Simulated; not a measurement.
# CdRu2Be2, a composed functional: a self-consistent calculation at fixed positions

Program: an electronic-structure code (development build), plane waves with its own PAW datasets. The cell is a known structure type with other elements put in, at an estimated volume. It was generated, and needn't be a real material.

## Input

Lengths are in Å, energies in eV and positions fractional. Keys for the starting density, mixing and convergence are left out.

```yaml
crystal:
  lattice:
    - [1.656798, 2.869652, 0.0]
    - [-1.656798, 2.869652, 0.0]
    - [0.0, 0.0, 5.704861]
  atoms:
    - { symbol: Cd, position: [0.0, 0.0, 0.0] }
    - { symbol: Ru, position: [0.33333, 0.33334, 0.2759] }
    - { symbol: Ru, position: [0.66667, 0.66666, 0.7241] }
    - { symbol: Be, position: [0.33333, 0.33334, 0.622] }
    - { symbol: Be, position: [0.66667, 0.66666, 0.378] }
kpoints:
  mp_grid: { grid: [4, 4, 2], shift: [0, 0, 0] }
magnetization:
  spin_polarized: false
scf:
  occupations: { method: gaussian, width: 0.2887 }
hamiltonian:
  pseudopotentials: { kind: paw }
  xc: { exchange: pbe, correlation: pbe, exx: { coeff: 0.311 } }
basis:
  ecutwfc: 420
```

## Result

The hybrid ran on the mesh above. Its free energy and density were then corrected to a 6×6×3 mesh, by adding the change that a PBE run showed between the two meshes.

- Free energy: -20197.9280 eV per cell, -4039.5856 eV per atom (its zero depends on the PAW datasets)
- Valence electrons: 56
- k-points at the start of the run: 8
- Spin: not polarised

Electrons near each atom are the smooth valence density's integral over a sphere (radii in Å: Cd 1.40, Ru 1.40, Be 1.31). The spheres may overlap, only waves up to 11 Å⁻¹ are summed, and the values aren't ionic charges.

| Atom | Electrons |
|---|---|
| Cd 1 | 19.53 |
| Ru 2 | 16.02 |
| Ru 3 | 16.02 |
| Be 4 | 4.06 |
| Be 5 | 4.06 |

Long-wave Fourier components of the smooth valence density, as its integral over the cell times exp(-iG·r), in electrons:

| h k l | d, Å | Re | Im |
|---|---|---|---|
| 0 0 1 | 5.705 | 11.0 | 0.00 |
| 0 1 0 | 2.870 | 3.10 | 0.00 |
| 1 1 0 | 2.870 | 3.10 | 0.00 |
| 1 0 0 | 2.870 | 3.10 | 0.00 |
| 0 0 2 | 2.852 | -4.56 | 0.00 |
| 0 1 1 | 2.564 | -0.12 | 0.00 |
| 0 1 -1 | 2.564 | 27.2 | 0.00 |
| 1 0 1 | 2.564 | -0.12 | 0.00 |
| 1 0 -1 | 2.564 | 27.2 | 0.00 |
| 1 1 1 | 2.564 | 27.2 | 0.00 |
| 1 1 -1 | 2.564 | -0.12 | 0.00 |
| 0 1 2 | 2.023 | 18.2 | 0.00 |
| 0 1 -2 | 2.023 | 11.8 | 0.00 |
| 1 1 2 | 2.023 | 11.8 | 0.00 |

This state isn't known to be the ground state.
